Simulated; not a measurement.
# Cr4H2Si4, PBE: a self-consistent calculation at fixed positions

Program: an electronic-structure code (development build), plane waves with its own PAW datasets. The cell is disordered. It was generated, and needn't be a real material.

## Input

Lengths are in Å, energies in eV and positions fractional. Keys for the starting density, mixing and convergence are left out.

```yaml
crystal:
  lattice:
    - [4.488061, 0.11858, -0.323896]
    - [0.049737, 4.979959, -1.353858]
    - [0.302557, 0.346675, 5.968438]
  atoms:
    - { symbol: Cr, position: [0.546258, 0.973156, 0.665944] }
    - { symbol: Cr, position: [0.028847, 0.054991, 0.422121] }
    - { symbol: H, position: [0.105999, 0.934987, 0.716572] }
    - { symbol: Cr, position: [0.513093, 0.260957, 0.258665] }
    - { symbol: Cr, position: [0.214729, 0.53848, 0.6374] }
    - { symbol: Si, position: [0.977127, 0.538835, 0.245627] }
    - { symbol: Si, position: [0.65435, 0.759835, 0.019651] }
    - { symbol: Si, position: [0.147829, 0.884254, 0.007202] }
    - { symbol: Si, position: [0.949861, 0.263258, 0.87572] }
    - { symbol: H, position: [0.611355, 0.644336, 0.398621] }
kpoints:
  mp_grid: { grid: [4, 4, 3], shift: [0.0, 0.0, 0.0] }
magnetization:
  spin_polarized: false
scf:
  occupations: { method: fermi_dirac }
  lower_state_search: "off"
hamiltonian:
  pseudopotentials: { kind: paw }
  xc: pbe
basis:
  ecutwfc: 420
```

## Result

- Free energy: -16078.3349 eV per cell, -1607.8335 eV per atom (its zero depends on the PAW datasets)
- Energy extrapolated to zero smearing: -16078.1142 eV per cell
- Valence electrons: 74
- k-points at the start of the run: 26
- Spin: not polarised

Electrons near each atom are the smooth valence density's integral over a sphere (radii in Å: Cr 1.40, H 0.66, Si 1.40). The spheres may overlap, only waves up to 11 Å⁻¹ are summed, and the values aren't ionic charges.

| Atom | Electrons |
|---|---|
| Cr 1 | 13.16 |
| Cr 2 | 13.28 |
| H 3 | 0.67 |
| Cr 4 | 13.13 |
| Cr 5 | 13.21 |
| Si 6 | 3.58 |
| Si 7 | 3.51 |
| Si 8 | 3.79 |
| Si 9 | 3.50 |
| H 10 | 0.60 |

Long-wave Fourier components of the smooth valence density, as its integral over the cell times exp(-iG·r), in electrons:

| h k l | d, Å | Re | Im |
|---|---|---|---|
| 0 0 1 | 5.859 | -19.1 | 0.93 |
| 0 1 0 | 5.045 | 10.2 | -7.81 |
| 1 0 0 | 4.495 | -4.14 | -7.96 |
| 0 1 -1 | 4.280 | 8.29 | 2.93 |
| 1 0 -1 | 3.582 | -9.12 | 7.68 |
| 1 0 1 | 3.551 | 2.40 | 5.86 |
| 0 1 1 | 3.486 | -19.2 | 1.71 |
| 1 1 0 | 3.444 | 0.14 | 13.1 |
| 1 -1 0 | 3.274 | -3.56 | 4.79 |
| 1 1 -1 | 3.179 | -2.07 | 7.14 |
| 1 -1 1 | 3.025 | -20.5 | -22.3 |
| 0 0 2 | 2.929 | -9.34 | -7.41 |
| 1 1 1 | 2.796 | -3.10 | -14.3 |
| 0 1 -2 | 2.793 | -4.45 | 0.05 |

This state isn't known to be the ground state.
